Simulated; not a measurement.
# O4Tl2K2, a composed functional: a self-consistent calculation at fixed positions

Program: an electronic-structure code (development build), plane waves with its own PAW datasets. The cell is a known structure type with other elements put in, at an estimated volume. It was generated, and needn't be a real material.

## Input

Lengths are in Å, energies in eV and positions fractional. Keys for the starting density, mixing and convergence are left out.

```yaml
crystal:
  lattice:
    - [3.889874, 3.925661, 0.0]
    - [3.889874, -3.925661, 0.0]
    - [3.396666, 0.0, -4.869002]
  atoms:
    - { symbol: O, position: [0.538, 0.906, 0.726] }
    - { symbol: O, position: [0.094, 0.462, 0.774] }
    - { symbol: O, position: [0.462, 0.094, 0.274] }
    - { symbol: O, position: [0.906, 0.538, 0.226] }
    - { symbol: Tl, position: [0.1447, 0.8553, 0.75] }
    - { symbol: Tl, position: [0.8553, 0.1447, 0.25] }
    - { symbol: K, position: [0.6166, 0.3834, 0.75] }
    - { symbol: K, position: [0.3834, 0.6166, 0.25] }
kpoints:
  mp_grid: { grid: [2, 2, 2], shift: [0, 0, 0] }
magnetization:
  spin_polarized: false
scf:
  occupations: { method: fermi_dirac }
hamiltonian:
  pseudopotentials: { kind: paw }
  xc:
    exchange: pbe
    correlation: pbe
    exx: { coeff: 0.152, omega: 0.294 }
basis:
  ecutwfc: 420
```

## Result

The hybrid ran on the mesh above. Its free energy and density were then corrected to a 4×4×4 mesh, by adding the change that a PBE run showed between the two meshes.

- Free energy: -28232.7378 eV per cell, -3529.0922 eV per atom (its zero depends on the PAW datasets)
- Valence electrons: 68
- k-points at the start of the run: 6
- Spin: not polarised

Electrons near each atom are the smooth valence density's integral over a sphere (radii in Å: O 0.95, Tl 1.40, K 1.40). The spheres may overlap, only waves up to 11 Å⁻¹ are summed, and the values aren't ionic charges.

| Atom | Electrons |
|---|---|
| O 1 | 5.54 |
| O 2 | 5.54 |
| O 3 | 5.54 |
| O 4 | 5.54 |
| Tl 5 | 11.25 |
| Tl 6 | 11.25 |
| K 7 | 7.90 |
| K 8 | 7.90 |

Long-wave Fourier components of the smooth valence density, as its integral over the cell times exp(-iG·r), in electrons:

| h k l | d, Å | Re | Im |
|---|---|---|---|
| 0 1 0 | 4.952 | 0.08 | 0.00 |
| 1 0 0 | 4.952 | 0.08 | 0.00 |
| 0 1 1 | 4.656 | -12.4 | 0.00 |
| 1 0 1 | 4.656 | 12.4 | 0.00 |
| 1 -1 0 | 3.926 | -16.9 | 0.00 |
| 1 1 0 | 3.190 | 7.51 | 0.00 |
| 1 -1 1 | 3.056 | 10.5 | 0.00 |
| 1 -1 -1 | 3.056 | -10.5 | 0.00 |
| 1 1 2 | 2.891 | -9.07 | 0.00 |
| 0 1 -1 | 2.889 | 4.25 | 0.00 |
| 1 0 -1 | 2.889 | -4.25 | 0.00 |
| 0 2 1 | 2.756 | -32.5 | 0.00 |
| 2 0 1 | 2.756 | 32.5 | 0.00 |
| 0 1 2 | 2.713 | 2.35 | 0.00 |

This state isn't known to be the ground state.
